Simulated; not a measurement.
# Li2AsCu, PBE: a self-consistent calculation at fixed positions

Program: an electronic-structure code (development build), plane waves with its own PAW datasets. The cell is a known structure type with other elements put in, at an estimated volume. It was generated, and needn't be a real material.

## Input

Lengths are in Å, energies in eV and positions fractional. Keys for the starting density, mixing and convergence are left out.

```yaml
crystal:
  lattice:
    - [0.0, 3.094007, 3.094007]
    - [3.094007, 0.0, 3.094007]
    - [3.094007, 3.094007, 0.0]
  atoms:
    - { symbol: Li, position: [0.5, 0.5, 0.5] }
    - { symbol: As, position: [0.0, 0.0, 0.0] }
    - { symbol: Cu, position: [0.75, 0.75, 0.75] }
    - { symbol: Li, position: [0.25, 0.25, 0.25] }
kpoints:
  mp_grid: { grid: [5, 5, 5], shift: [0.0, 0.0, 0.0] }
magnetization:
  spin_polarized: false
scf:
  occupations: { method: fermi_dirac }
  lower_state_search: "off"
hamiltonian:
  pseudopotentials: { kind: paw }
  xc: pbe
basis:
  ecutwfc: 420
```

## Result

- Free energy: -11892.5033 eV per cell, -2973.1258 eV per atom (its zero depends on the PAW datasets)
- Energy extrapolated to zero smearing: -11892.5003 eV per cell
- Valence electrons: 40
- k-points at the start of the run: 10
- Spin: not polarised

Electrons near each atom are the smooth valence density's integral over a sphere (radii in Å: Li 1.40, As 1.40, Cu 1.40). The spheres may overlap, only waves up to 11 Å⁻¹ are summed, and the values aren't ionic charges.

| Atom | Electrons |
|---|---|
| Li 1 | 2.64 |
| As 2 | 14.01 |
| Cu 3 | 18.43 |
| Li 4 | 2.80 |

Long-wave Fourier components of the smooth valence density, as the integral over the cell of the density times exp(-iG·r), in electrons:

| h k l | d, Å | Re | Im |
|---|---|---|---|
| 0 0 1 | 3.573 | 9.17 | 13.6 |
| 0 1 0 | 3.573 | 9.17 | 13.6 |
| 1 0 0 | 3.573 | 9.17 | 13.6 |
| 1 1 1 | 3.573 | 9.17 | -13.6 |
| 0 1 1 | 3.094 | -4.51 | 0.00 |
| 1 0 1 | 3.094 | -4.51 | 0.00 |
| 1 1 0 | 3.094 | -4.51 | 0.00 |
| 0 1 -1 | 2.188 | 23.0 | 0.00 |
| 1 0 -1 | 2.188 | 23.0 | 0.00 |
| 1 1 2 | 2.188 | 23.0 | 0.00 |
| 1 -1 0 | 2.188 | 23.0 | 0.00 |
| 1 2 1 | 2.188 | 23.0 | 0.00 |
| 2 1 1 | 2.188 | 23.0 | 0.00 |
| 0 1 2 | 1.866 | 5.15 | -9.30 |

This state isn't known to be the ground state.
